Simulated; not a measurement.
# Cl8Na6Mn, a composed functional +U: a self-consistent calculation at fixed positions

Program: an electronic-structure code (development build), plane waves with its own PAW datasets. The cell matches entry 2106617 of the Crystallography Open Database, at 1.006 times its volume per atom.

## Input

Lengths are in Å, energies in eV and positions fractional. Keys for the starting density, mixing and convergence are left out.

```yaml
crystal:
  lattice:
    - [0.0, 5.62526909, 5.62526909]
    - [5.62526909, 0.0, 5.62526909]
    - [5.62526909, 5.62526909, 0.0]
  atoms:
    - { symbol: Cl, position: [0.25, 0.25, 0.25] }
    - { symbol: Cl, position: [0.75, 0.75, 0.75] }
    - { symbol: Na, position: [0.5, 0.0, 0.0] }
    - { symbol: Na, position: [0.5, 0.0, 0.5] }
    - { symbol: Na, position: [0.0, 0.5, 0.5] }
    - { symbol: Na, position: [0.0, 0.5, 0.0] }
    - { symbol: Na, position: [0.5, 0.5, 0.0] }
    - { symbol: Na, position: [0.0, 0.0, 0.5] }
    - { symbol: Cl, position: [0.7713, 0.2287, 0.2287] }
    - { symbol: Cl, position: [0.2287, 0.7713, 0.2287] }
    - { symbol: Cl, position: [0.2287, 0.7713, 0.7713] }
    - { symbol: Cl, position: [0.7713, 0.2287, 0.7713] }
    - { symbol: Cl, position: [0.2287, 0.2287, 0.7713] }
    - { symbol: Cl, position: [0.7713, 0.7713, 0.2287] }
    - { symbol: Mn, position: [0.0, 0.0, 0.0] }
kpoints:
  mp_grid: { grid: [3, 3, 3], shift: [0.0, 0.0, 0.0] }
magnetization:
  spin_polarized: false
scf:
  occupations: { method: fermi_dirac, width: 0.0498 }
  lower_state_search: "off"
hamiltonian:
  pseudopotentials: { kind: paw }
  xc:
    exchange: { pbe: { weight: 1.0, kappa: 0.782, mu: 0.1768 } }
    correlation: lyp
  hubbard: { projectors: atomic, sites: [{ species: Mn, l: d, u_eff: 2.36 }] }
basis:
  ecutwfc: 420
```

## Result

- Free energy: -21368.8361 eV per cell, -1424.5891 eV per atom (its zero depends on the PAW datasets)
- Energy extrapolated to zero smearing: -21368.7704 eV per cell
- Valence electrons: 125
- k-points at the start of the run: 4
- Spin: not polarised

Electrons near each atom are the smooth valence density's integral over a sphere (radii in Å: Cl 1.28, Na 1.40, Mn 1.40). The spheres may overlap, only waves up to 11 Å⁻¹ are summed, and the values aren't ionic charges.

| Atom | Electrons |
|---|---|
| Cl 1 | 6.24 |
| Cl 2 | 6.24 |
| Na 3 | 8.26 |
| Na 4 | 8.26 |
| Na 5 | 8.26 |
| Na 6 | 8.26 |
| Na 7 | 8.26 |
| Na 8 | 8.26 |
| Cl 9 | 6.22 |
| Cl 10 | 6.22 |
| Cl 11 | 6.22 |
| Cl 12 | 6.22 |
| Cl 13 | 6.22 |
| Cl 14 | 6.22 |
| Mn 15 | 13.95 |

Eigenvalues of the Hubbard occupation matrices (for one spin):

- Mn 15 3d: 0.22 0.22 0.85 0.85 0.85

Long-wave Fourier components of the smooth valence density, as its integral over the cell times exp(-iG·r), in electrons:

| h k l | d, Å | Re | Im |
|---|---|---|---|
| 0 1 0 | 6.495 | 18.5 | 0.00 |
| 1 0 0 | 6.495 | 18.5 | 0.00 |
| 1 1 1 | 6.495 | 18.5 | 0.00 |
| 0 0 1 | 6.495 | 18.5 | 0.00 |
| 0 1 1 | 5.625 | -2.36 | 0.00 |
| 1 0 1 | 5.625 | -2.36 | 0.00 |
| 1 1 0 | 5.625 | -2.36 | 0.00 |
| 0 1 -1 | 3.978 | -2.04 | 0.00 |
| 1 0 -1 | 3.978 | -2.04 | 0.00 |
| 1 1 2 | 3.978 | -2.04 | 0.00 |
| 1 2 1 | 3.978 | -2.04 | 0.00 |
| 1 -1 0 | 3.978 | -2.04 | 0.00 |
| 2 1 1 | 3.978 | -2.04 | 0.00 |
| 1 2 2 | 3.392 | 9.96 | 0.00 |

A later search on this cell and these settings reached a state 11 meV per atom lower, so the state above isn't the ground state.
